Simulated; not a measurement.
# IrScSe2, a composed functional: a self-consistent calculation at fixed positions

Program: an electronic-structure code (development build), plane waves with its own PAW datasets. The cell is a known structure type with other elements put in, at an estimated volume. It was generated, and needn't be a real material.

## Input

Lengths are in Å, energies in eV and positions fractional. Keys for the starting density, mixing and convergence are left out.

```yaml
crystal:
  lattice:
    - [1.899998, 3.290893, 0.0]
    - [-1.899998, 3.290893, 0.0]
    - [0.0, -2.193925, 6.692893]
  atoms:
    - { symbol: Ir, position: [0.0, 0.0, 0.0], spin: 1.0 }
    - { symbol: Sc, position: [0.5, 0.5, 0.5] }
    - { symbol: Se, position: [0.23958, 0.23958, 0.71874] }
    - { symbol: Se, position: [0.76042, 0.76042, 0.28126] }
kpoints:
  mp_grid: { grid: [6, 6, 3], shift: [0, 0, 0] }
magnetization:
  spin_polarized: true
scf:
  occupations: { method: cold, width: 0.0288 }
hamiltonian:
  pseudopotentials: { kind: paw }
  xc: { exchange: pbesol, correlation: pbesol, exx: { coeff: 0.235 } }
basis:
  ecutwfc: 420
```

## Result

- Free energy: -24828.3001 eV per cell, -6207.0750 eV per atom (its zero depends on the PAW datasets)
- Energy extrapolated to zero smearing: -24828.3001 eV per cell
- Valence electrons: 60
- k-points at the start of the run: 34
- Spin: collinear
- Total spin moment of the cell: about 2.0 μB

Electrons near each atom are the smooth valence density's integral over a sphere (radii in Å: Ir 1.40, Sc 1.40, Se 1.40). The spheres may overlap, only waves up to 11 Å⁻¹ are summed, and the values aren't ionic charges. The spin moments are the program's own, from other spheres that don't overlap.

| Atom | Electrons | Spin moment, μB |
|---|---|---|
| Ir 1 | 15.50 | 1.53 |
| Sc 2 | 9.61 | 0.11 |
| Se 3 | 15.22 | 0.07 |
| Se 4 | 15.22 | 0.07 |

Long-wave Fourier components of the smooth valence density, as its integral over the cell times exp(-iG·r), in electrons:

| h k l | d, Å | Re | Im |
|---|---|---|---|
| 0 0 1 | 6.693 | -0.06 | 0.00 |
| 0 0 2 | 3.346 | -3.66 | 0.00 |
| 0 1 0 | 3.248 | 5.57 | 0.00 |
| 1 0 0 | 3.248 | 5.57 | 0.00 |
| 1 1 -1 | 3.248 | 5.57 | 0.00 |
| 1 0 -1 | 3.127 | -5.40 | 0.00 |
| 0 1 -1 | 3.127 | -5.40 | 0.00 |
| 1 1 0 | 3.127 | -5.40 | 0.00 |
| 0 1 1 | 2.752 | 34.6 | 0.00 |
| 1 0 1 | 2.752 | 34.6 | 0.00 |
| 1 1 -2 | 2.752 | 34.6 | 0.00 |
| 0 1 -2 | 2.545 | 9.30 | 0.00 |
| 1 0 -2 | 2.545 | 9.30 | 0.00 |
| 1 1 1 | 2.545 | 9.30 | 0.00 |

This state isn't known to be the ground state.
